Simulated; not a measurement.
# I3CsSn, r2SCAN: a self-consistent calculation at fixed positions

Program: an electronic-structure code (development build), plane waves with its own PAW datasets. The cell is a known structure type with other elements put in, at an estimated volume. It was generated, and needn't be a real material.

## Input

Lengths are in Å, energies in eV and positions fractional. Keys for the starting density, mixing and convergence are left out.

```yaml
crystal:
  lattice:
    - [4.275562, 2.468492, 3.618232]
    - [-4.275562, 2.468492, 3.618232]
    - [0.0, -4.936995, 3.618232]
  atoms:
    - { symbol: I, position: [0.50693, 0.99874, 0.50693] }
    - { symbol: I, position: [0.50693, 0.50693, 0.99874] }
    - { symbol: I, position: [0.99874, 0.50693, 0.50693] }
    - { symbol: Cs, position: [0.01, 0.01, 0.01] }
    - { symbol: Sn, position: [0.53943, 0.53943, 0.53943] }
kpoints:
  mp_grid: { grid: [3, 3, 3], shift: [0.5, 0.5, 0.5] }
magnetization:
  spin_polarized: false
scf:
  occupations: { method: gaussian, width: 0.2181 }
  lower_state_search: "off"
hamiltonian:
  pseudopotentials: { kind: paw }
  xc: r2scan
basis:
  ecutwfc: 500
```

## Result

- Free energy: -34313.5321 eV per cell, -6862.7064 eV per atom (its zero depends on the PAW datasets)
- Energy extrapolated to zero smearing: -34313.5309 eV per cell
- Valence electrons: 74
- k-points at the start of the run: 6
- Spin: not polarised

Electrons near each atom are the smooth valence density's integral over a sphere (radii in Å: I 1.40, Cs 1.40, Sn 1.40). The spheres may overlap, only waves up to 11 Å⁻¹ are summed, and the values aren't ionic charges.

| Atom | Electrons |
|---|---|
| I 1 | 15.14 |
| I 2 | 15.14 |
| I 3 | 15.14 |
| Cs 4 | 6.66 |
| Sn 5 | 12.15 |

Long-wave Fourier components of the smooth valence density, as its integral over the cell times exp(-iG·r), in electrons:

| h k l | d, Å | Re | Im |
|---|---|---|---|
| 0 1 0 | 6.117 | -19.7 | 3.88 |
| 1 0 0 | 6.117 | -19.7 | 3.88 |
| 0 0 1 | 6.117 | -19.7 | 3.88 |
| 0 1 1 | 4.378 | 1.07 | -5.75 |
| 1 0 1 | 4.378 | 1.07 | -5.75 |
| 1 1 0 | 4.378 | 1.07 | -5.75 |
| 0 1 -1 | 4.276 | 2.30 | 0.00 |
| 1 0 -1 | 4.276 | 2.30 | 0.00 |
| 1 -1 0 | 4.276 | 2.30 | 0.00 |
| 1 1 1 | 3.618 | 32.1 | 2.73 |
| 1 -1 1 | 3.505 | 29.3 | 1.08 |
| 1 -1 -1 | 3.505 | 29.3 | -1.08 |
| 1 1 -1 | 3.505 | 29.3 | 1.08 |
| 0 2 0 | 3.059 | 41.2 | -5.86 |

This state isn't known to be the ground state.
